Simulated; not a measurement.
# Ba2Sb2Na2, r2SCAN: a self-consistent calculation at fixed positions

Program: an electronic-structure code (development build), plane waves with its own PAW datasets. The cell is a known structure type with other elements put in, then strained and with its atoms displaced. It was generated, and needn't be a real material.

## Input

Lengths are in Å, energies in eV and positions fractional. Keys for the starting density, mixing and convergence are left out.

```yaml
crystal:
  lattice:
    - [4.948763, -0.045208, 0.093908]
    - [-2.513533, 4.278536, -0.011784]
    - [0.172815, 0.074735, 9.395919]
  atoms:
    - { symbol: Ba, position: [0.073747, 0.045498, 0.02626] }
    - { symbol: Ba, position: [0.980232, 0.989952, 0.520848] }
    - { symbol: Sb, position: [0.679533, 0.277576, 0.263865] }
    - { symbol: Sb, position: [0.400481, 0.684926, 0.716454] }
    - { symbol: Na, position: [0.32096, 0.670398, 0.213626] }
    - { symbol: Na, position: [0.688277, 0.320468, 0.806612] }
kpoints:
  mp_grid: { grid: [4, 4, 2], shift: [0.0, 0.0, 0.0] }
magnetization:
  spin_polarized: false
scf:
  occupations: { method: fermi_dirac }
  lower_state_search: "off"
hamiltonian:
  pseudopotentials: { kind: paw }
  xc: r2scan
basis:
  ecutwfc: 500
```

## Result

- Free energy: -27908.9040 eV per cell, -4651.4840 eV per atom (its zero depends on the PAW datasets)
- Energy extrapolated to zero smearing: -27908.9031 eV per cell
- Valence electrons: 68
- k-points at the start of the run: 20
- Spin: not polarised

Electrons near each atom are the smooth valence density's integral over a sphere (radii in Å: Ba 1.40, Sb 1.40, Na 1.40). The spheres may overlap, only waves up to 11 Å⁻¹ are summed, and the values aren't ionic charges.

| Atom | Electrons |
|---|---|
| Ba 1 | 7.36 |
| Ba 2 | 7.38 |
| Sb 3 | 13.27 |
| Sb 4 | 13.27 |
| Na 5 | 8.50 |
| Na 6 | 8.39 |

Long-wave Fourier components of the smooth valence density, as the integral over the cell of the density times exp(-iG·r), in electrons:

| h k l | d, Å | Re | Im |
|---|---|---|---|
| 0 0 1 | 9.390 | 0.63 | -0.84 |
| 0 0 2 | 4.695 | -24.1 | -4.76 |
| 1 -1 0 | 4.311 | -10.2 | 4.50 |
| 0 1 0 | 4.255 | -2.46 | -2.20 |
| 1 0 0 | 4.241 | -9.79 | 2.05 |
| 1 -1 1 | 3.955 | -7.77 | 2.59 |
| 1 0 1 | 3.926 | 2.93 | -5.09 |
| 0 1 1 | 3.900 | -9.42 | -5.75 |
| 1 -1 -1 | 3.882 | 4.42 | -9.30 |
| 0 1 -1 | 3.852 | 7.16 | -1.66 |
| 1 0 -1 | 3.808 | -2.65 | 2.15 |
| 1 -1 2 | 3.215 | 34.0 | -8.56 |
| 1 0 2 | 3.213 | 11.6 | -3.81 |
| 0 1 2 | 3.179 | 28.6 | -1.61 |

This state isn't known to be the ground state.
